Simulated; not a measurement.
# Cl4Sn4, r2SCAN: a self-consistent calculation at fixed positions

Program: an electronic-structure code (development build), plane waves with its own PAW datasets. The cell is a known structure type with other elements put in, at an estimated volume. It was generated, and needn't be a real material.

## Input

Lengths are in Å, energies in eV and positions fractional. Keys for the starting density, mixing and convergence are left out.

```yaml
crystal:
  lattice:
    - [-13.581581, 0.0, 0.0]
    - [0.0, -3.255177, 2.562535]
    - [0.0, 3.255177, 2.562535]
  atoms:
    - { symbol: Cl, position: [0.83361, 0.9389, 0.0611] }
    - { symbol: Cl, position: [0.16639, 0.0611, 0.9389] }
    - { symbol: Cl, position: [0.66639, 0.4389, 0.5611] }
    - { symbol: Cl, position: [0.33361, 0.5611, 0.4389] }
    - { symbol: Sn, position: [0.94816, 0.1849, 0.4403] }
    - { symbol: Sn, position: [0.05184, 0.4403, 0.1849] }
    - { symbol: Sn, position: [0.55184, 0.6849, 0.9403] }
    - { symbol: Sn, position: [0.44816, 0.9403, 0.6849] }
kpoints:
  mp_grid: { grid: [2, 5, 5], shift: [0.0, 0.5, 0.5] }
magnetization:
  spin_polarized: false
scf:
  occupations: { method: fermi_dirac }
  lower_state_search: "off"
hamiltonian:
  pseudopotentials: { kind: paw }
  xc: r2scan
basis:
  ecutwfc: 500
```

## Result

- Free energy: -28484.5066 eV per cell, -3560.5633 eV per atom (its zero depends on the PAW datasets)
- Energy extrapolated to zero smearing: -28484.4778 eV per cell
- Valence electrons: 84
- k-points at the start of the run: 18
- Spin: not polarised

Electrons near each atom are the smooth valence density's integral over a sphere (radii in Å: Cl 1.28, Sn 1.40). The spheres may overlap, only waves up to 11 Å⁻¹ are summed, and the values aren't ionic charges.

| Atom | Electrons |
|---|---|
| Cl 1 | 6.26 |
| Cl 2 | 6.26 |
| Cl 3 | 6.26 |
| Cl 4 | 6.26 |
| Sn 5 | 12.65 |
| Sn 6 | 12.65 |
| Sn 7 | 12.65 |
| Sn 8 | 12.65 |

Long-wave Fourier components of the smooth valence density, as its integral over the cell times exp(-iG·r), in electrons:

| h k l | d, Å | Re | Im |
|---|---|---|---|
| 2 0 0 | 6.791 | 26.8 | 0.00 |
| 1 0 1 | 3.861 | -1.09 | -23.7 |
| 1 0 -1 | 3.861 | -1.09 | 23.7 |
| 1 1 0 | 3.861 | -1.09 | -23.7 |
| 1 -1 0 | 3.861 | -1.09 | 23.7 |
| 2 0 1 | 3.464 | -0.77 | -14.4 |
| 2 0 -1 | 3.464 | 0.77 | -14.4 |
| 2 1 0 | 3.464 | 0.77 | 14.4 |
| 2 -1 0 | 3.464 | -0.77 | 14.4 |
| 4 0 0 | 3.395 | 1.77 | 0.00 |
| 0 1 -1 | 3.255 | 9.78 | 0.00 |
| 1 1 -1 | 3.166 | -19.8 | 0.00 |
| 1 -1 1 | 3.166 | 19.8 | 0.00 |
| 3 0 1 | 3.009 | -18.1 | -11.8 |

This state isn't known to be the ground state.
